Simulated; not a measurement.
# Fe2Sb4, r2SCAN: a self-consistent calculation at fixed positions

Program: an electronic-structure code (development build), plane waves with its own PAW datasets. The cell matches entry 9012545 of the Crystallography Open Database, at 1.006 times its volume per atom.

## Input

Lengths are in Å, energies in eV and positions fractional. Keys for the starting density, mixing and convergence are left out.

```yaml
crystal:
  lattice:
    - [5.84514642, 0.0, 0.0]
    - [0.0, 6.55143829, 0.0]
    - [0.0, 0.0, 3.2040678]
  atoms:
    - { symbol: Fe, position: [0.0, 0.0, 0.0] }
    - { symbol: Fe, position: [0.5, 0.5, 0.5] }
    - { symbol: Sb, position: [0.1881, 0.3565, 0.0095] }
    - { symbol: Sb, position: [0.8119, 0.6435, 0.0095] }
    - { symbol: Sb, position: [0.3119, 0.8565, 0.5095] }
    - { symbol: Sb, position: [0.6881, 0.1435, 0.5095] }
kpoints:
  mp_grid: { grid: [3, 3, 6], shift: [0.0, 0.5, 0.5] }
magnetization:
  spin_polarized: false
scf:
  occupations: { method: cold, width: 0.0327 }
  lower_state_search: "off"
hamiltonian:
  pseudopotentials: { kind: paw }
  xc: r2scan
basis:
  ecutwfc: 500
```

## Result

- Free energy: -34967.4191 eV per cell, -5827.9032 eV per atom (its zero depends on the PAW datasets)
- Energy extrapolated to zero smearing: -34967.4191 eV per cell
- Valence electrons: 92
- k-points at the start of the run: 12
- Spin: not polarised

Electrons near each atom are the smooth valence density's integral over a sphere (radii in Å: Fe 1.40, Sb 1.40). The spheres may overlap, only waves up to 11 Å⁻¹ are summed, and the values aren't ionic charges.

| Atom | Electrons |
|---|---|
| Fe 1 | 15.90 |
| Fe 2 | 15.90 |
| Sb 3 | 13.19 |
| Sb 4 | 13.19 |
| Sb 5 | 13.19 |
| Sb 6 | 13.19 |

Long-wave Fourier components of the smooth valence density, as its integral over the cell times exp(-iG·r), in electrons:

| h k l | d, Å | Re | Im |
|---|---|---|---|
| 1 1 0 | 4.362 | 16.4 | 0.00 |
| 1 -1 0 | 4.362 | 16.4 | 0.00 |
| 0 2 0 | 3.276 | 15.3 | 0.00 |
| 2 0 0 | 2.923 | -2.12 | 0.00 |
| 0 1 1 | 2.878 | 1.24 | 1.28 |
| 0 1 -1 | 2.878 | 1.24 | -1.28 |
| 1 2 0 | 2.858 | 30.5 | 0.00 |
| 1 -2 0 | 2.858 | -30.5 | 0.00 |
| 1 0 1 | 2.810 | 35.0 | -0.75 |
| 1 0 -1 | 2.810 | 35.0 | 0.75 |
| 2 1 0 | 2.669 | -17.6 | 0.00 |
| 2 -1 0 | 2.669 | 17.6 | 0.00 |
| 1 1 1 | 2.582 | -22.4 | 1.34 |
| 1 1 -1 | 2.582 | -22.4 | -1.34 |

This state isn't known to be the ground state.
